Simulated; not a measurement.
# Rb3Cl6Sc, HSE06: a self-consistent calculation at fixed positions

Program: an electronic-structure code (development build), plane waves with its own PAW datasets. The cell matches entry 7700433 of the Crystallography Open Database, at 1.005 times its volume per atom.

## Input

Lengths are in Å, energies in eV and positions fractional. Keys for the starting density, mixing and convergence are left out.

```yaml
crystal:
  lattice:
    - [0.0, 5.352012, 5.352012]
    - [5.352012, 0.0, 5.352012]
    - [5.352012, 5.352012, 0.0]
  atoms:
    - { symbol: Rb, position: [0.25, 0.25, 0.25] }
    - { symbol: Rb, position: [0.75, 0.75, 0.75] }
    - { symbol: Rb, position: [0.5, 0.5, 0.5] }
    - { symbol: Cl, position: [0.2299, 0.7701, 0.7701] }
    - { symbol: Cl, position: [0.7701, 0.2299, 0.7701] }
    - { symbol: Cl, position: [0.7701, 0.2299, 0.2299] }
    - { symbol: Cl, position: [0.2299, 0.7701, 0.2299] }
    - { symbol: Cl, position: [0.7701, 0.7701, 0.2299] }
    - { symbol: Cl, position: [0.2299, 0.2299, 0.7701] }
    - { symbol: Sc, position: [0.0, 0.0, 0.0] }
kpoints:
  mp_grid: { grid: [2, 2, 2], shift: [0, 0, 0] }
magnetization:
  spin_polarized: false
scf:
  occupations: { method: fermi_dirac, width: 0.0182 }
hamiltonian:
  pseudopotentials: { kind: paw }
  xc: hse06
basis:
  ecutwfc: 420
```

## Result

The hybrid ran on the mesh above. Its free energy and density were then corrected to a 3×3×3 mesh, by adding the change that a PBE run showed between the two meshes.

- Free energy: -18447.3824 eV per cell, -1844.7382 eV per atom (its zero depends on the PAW datasets)
- Valence electrons: 80
- k-points at the start of the run: 3
- Spin: not polarised

Electrons near each atom are the smooth valence density's integral over a sphere (radii in Å: Rb 1.40, Cl 1.28, Sc 1.40). The spheres may overlap, only waves up to 11 Å⁻¹ are summed, and the values aren't ionic charges.

| Atom | Electrons |
|---|---|
| Rb 1 | 7.42 |
| Rb 2 | 7.42 |
| Rb 3 | 7.58 |
| Cl 4 | 6.29 |
| Cl 5 | 6.29 |
| Cl 6 | 6.29 |
| Cl 7 | 6.29 |
| Cl 8 | 6.29 |
| Cl 9 | 6.29 |
| Sc 10 | 9.58 |

Long-wave Fourier components of the smooth valence density, as its integral over the cell times exp(-iG·r), in electrons:

| h k l | d, Å | Re | Im |
|---|---|---|---|
| 0 1 0 | 6.180 | 6.54 | 0.00 |
| 1 0 0 | 6.180 | 6.54 | 0.00 |
| 1 1 1 | 6.180 | 6.54 | 0.00 |
| 0 0 1 | 6.180 | 6.54 | 0.00 |
| 0 1 1 | 5.352 | 14.0 | 0.00 |
| 1 0 1 | 5.352 | 14.0 | 0.00 |
| 1 1 0 | 5.352 | 14.0 | 0.00 |
| 1 1 2 | 3.784 | 14.5 | 0.00 |
| 1 2 1 | 3.784 | 14.5 | 0.00 |
| 1 -1 0 | 3.784 | 14.5 | 0.00 |
| 2 1 1 | 3.784 | 14.5 | 0.00 |
| 0 1 -1 | 3.784 | 14.5 | 0.00 |
| 1 0 -1 | 3.784 | 14.5 | 0.00 |
| 0 1 2 | 3.227 | 1.01 | 0.00 |

This state isn't known to be the ground state.
